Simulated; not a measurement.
# ErB2Co3, PBE: a self-consistent calculation at fixed positions

Program: an electronic-structure code (development build), plane waves with its own PAW datasets. The cell is strained, with displaced atoms. It was generated, and needn't be a real material.

## Input

Lengths are in Å, energies in eV and positions fractional. Keys for the starting density, mixing and convergence are left out.

```yaml
crystal:
  lattice:
    - [2.441216, 4.260949, 0.005917]
    - [-2.46338, 4.273745, -0.007867]
    - [0.008327, -0.00068, 2.9827]
  atoms:
    - { symbol: Er, position: [0.002757, 0.99346, 0.994443] }
    - { symbol: B, position: [0.332829, 0.326621, 0.988694] }
    - { symbol: B, position: [0.648812, 0.667867, 0.032442] }
    - { symbol: Co, position: [0.510115, 0.503819, 0.495459] }
    - { symbol: Co, position: [0.51704, 0.999164, 0.504876] }
    - { symbol: Co, position: [0.998629, 0.493398, 0.518782] }
kpoints:
  mp_grid: { grid: [4, 4, 6], shift: [0.5, 0.0, 0.5] }
magnetization:
  spin_polarized: false
scf:
  occupations: { method: fermi_dirac }
  lower_state_search: "off"
hamiltonian:
  pseudopotentials: { kind: paw }
  xc: pbe
basis:
  ecutwfc: 420
```

## Result

- Free energy: -27778.6444 eV per cell, -4629.7741 eV per atom (its zero depends on the PAW datasets)
- Energy extrapolated to zero smearing: -27778.3285 eV per cell
- Valence electrons: 79
- k-points at the start of the run: 48
- Spin: not polarised

Electrons near each atom are the smooth valence density's integral over a sphere (radii in Å: Er 1.40, B 1.15, Co 1.39). The spheres may overlap, only waves up to 11 Å⁻¹ are summed, and the values aren't ionic charges.

| Atom | Electrons |
|---|---|
| Er 1 | 20.18 |
| B 2 | 3.13 |
| B 3 | 3.26 |
| Co 4 | 17.60 |
| Co 5 | 17.57 |
| Co 6 | 17.49 |

Long-wave Fourier components of the smooth valence density, as its integral over the cell times exp(-iG·r), in electrons:

| h k l | d, Å | Re | Im |
|---|---|---|---|
| 1 1 0 | 4.267 | 1.09 | -0.27 |
| 0 1 0 | 4.262 | 1.03 | 0.51 |
| 1 0 0 | 4.243 | 0.85 | 2.17 |
| 0 0 1 | 2.983 | -20.4 | 1.82 |
| 1 2 0 | 2.466 | 3.14 | 4.39 |
| 2 1 0 | 2.455 | 2.95 | -0.90 |
| 1 -1 0 | 2.452 | 3.10 | 0.54 |
| 0 1 -1 | 2.450 | 22.4 | 0.77 |
| 1 0 1 | 2.445 | 22.8 | -0.45 |
| 1 1 -1 | 2.445 | 22.9 | 2.16 |
| 1 1 1 | 2.444 | 22.4 | -0.87 |
| 0 1 1 | 2.438 | 22.9 | 0.47 |
| 1 0 -1 | 2.435 | 22.3 | -4.11 |
| 2 2 0 | 2.134 | 40.0 | -2.41 |

This state isn't known to be the ground state.
